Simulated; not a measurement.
# NiF6Pd, PBE +U: a self-consistent calculation at fixed positions

Program: an electronic-structure code (development build), plane waves with its own PAW datasets. The cell is a crystal's, with a point defect. It was generated, and needn't be a real material.

## Input

Lengths are in Å, energies in eV and positions fractional. Keys for the starting density, mixing and convergence are left out.

```yaml
crystal:
  lattice:
    - [4.911077, 0.275183, -0.089451]
    - [-2.217223, 4.092247, -0.084565]
    - [-2.458838, 1.134268, 4.637222]
  atoms:
    - { symbol: Ni, position: [0.501269, 0.50086, 0.507386] }
    - { symbol: F, position: [0.244676, 0.124569, 0.744432] }
    - { symbol: F, position: [0.890331, 0.368911, 0.771461] }
    - { symbol: F, position: [0.62863, 0.757385, 0.748921] }
    - { symbol: F, position: [0.738182, 0.862754, 0.253321] }
    - { symbol: F, position: [0.124803, 0.635792, 0.249005] }
    - { symbol: F, position: [0.37512, 0.24388, 0.254543] }
    - { symbol: Pd, position: [0.012532, 0.009278, 0.99393] }
kpoints:
  mp_grid: { grid: [4, 5, 4], shift: [0.0, 0.0, 0.5] }
magnetization:
  spin_polarized: true
scf:
  occupations: { method: methfessel_paxton, width: 0.0124 }
hamiltonian:
  pseudopotentials: { kind: paw }
  xc: pbe
  hubbard:
    projectors: all-electron-ortho-atomic
    sites:
      - { species: Ni, l: d, u_eff: 4.32 }
      - { species: Pd, l: d, u_eff: 0.79 }
total_charge: -1
basis:
  ecutwfc: 420
```

## Result

- Free energy: -17649.5313 eV per cell, -2206.1914 eV per atom (its zero depends on the PAW datasets)
- Energy extrapolated to zero smearing: -17649.5313 eV per cell
- Valence electrons: 79
- k-points at the start of the run: 40
- Spin: collinear
- Total spin moment of the cell: about 1.0 μB

Electrons near each atom are the smooth valence density's integral over a sphere (radii in Å: Ni 1.38, F 0.96, Pd 1.40). The spheres may overlap, only waves up to 11 Å⁻¹ are summed, and the values aren't ionic charges. The spin moments are the program's own, from other spheres that don't overlap.

| Atom | Electrons | Spin moment, μB |
|---|---|---|
| Ni 1 | 18.24 | 1.58 |
| F 2 | 6.77 | -0.08 |
| F 3 | 6.83 | 0.03 |
| F 4 | 6.82 | -0.01 |
| F 5 | 6.73 | -0.05 |
| F 6 | 6.81 | 0.03 |
| F 7 | 6.81 | -0.01 |
| Pd 8 | 18.46 | -0.46 |

Long-wave Fourier components of the smooth valence density, as its integral over the cell times exp(-iG·r), in electrons:

| h k l | d, Å | Re | Im |
|---|---|---|---|
| 0 0 1 | 4.628 | -0.73 | 1.16 |
| 1 0 0 | 4.162 | -1.07 | -1.29 |
| 0 1 0 | 4.090 | -0.54 | -0.23 |
| 1 -1 -1 | 3.873 | -1.07 | -1.44 |
| 1 0 -1 | 3.846 | 33.2 | -1.41 |
| 0 1 1 | 3.508 | 31.7 | -1.07 |
| 1 -1 0 | 3.492 | 31.7 | 0.16 |
| 0 1 -1 | 2.755 | 17.8 | -1.10 |
| 1 0 1 | 2.661 | 19.8 | 0.37 |
| 1 -1 -2 | 2.629 | 18.6 | 1.01 |
| 1 1 0 | 2.556 | 7.55 | -2.11 |
| 2 -1 -1 | 2.443 | 8.70 | -1.16 |
| 1 0 -2 | 2.419 | -1.55 | -2.87 |
| 1 -2 -1 | 2.323 | 7.82 | 0.19 |

This state isn't known to be the ground state.
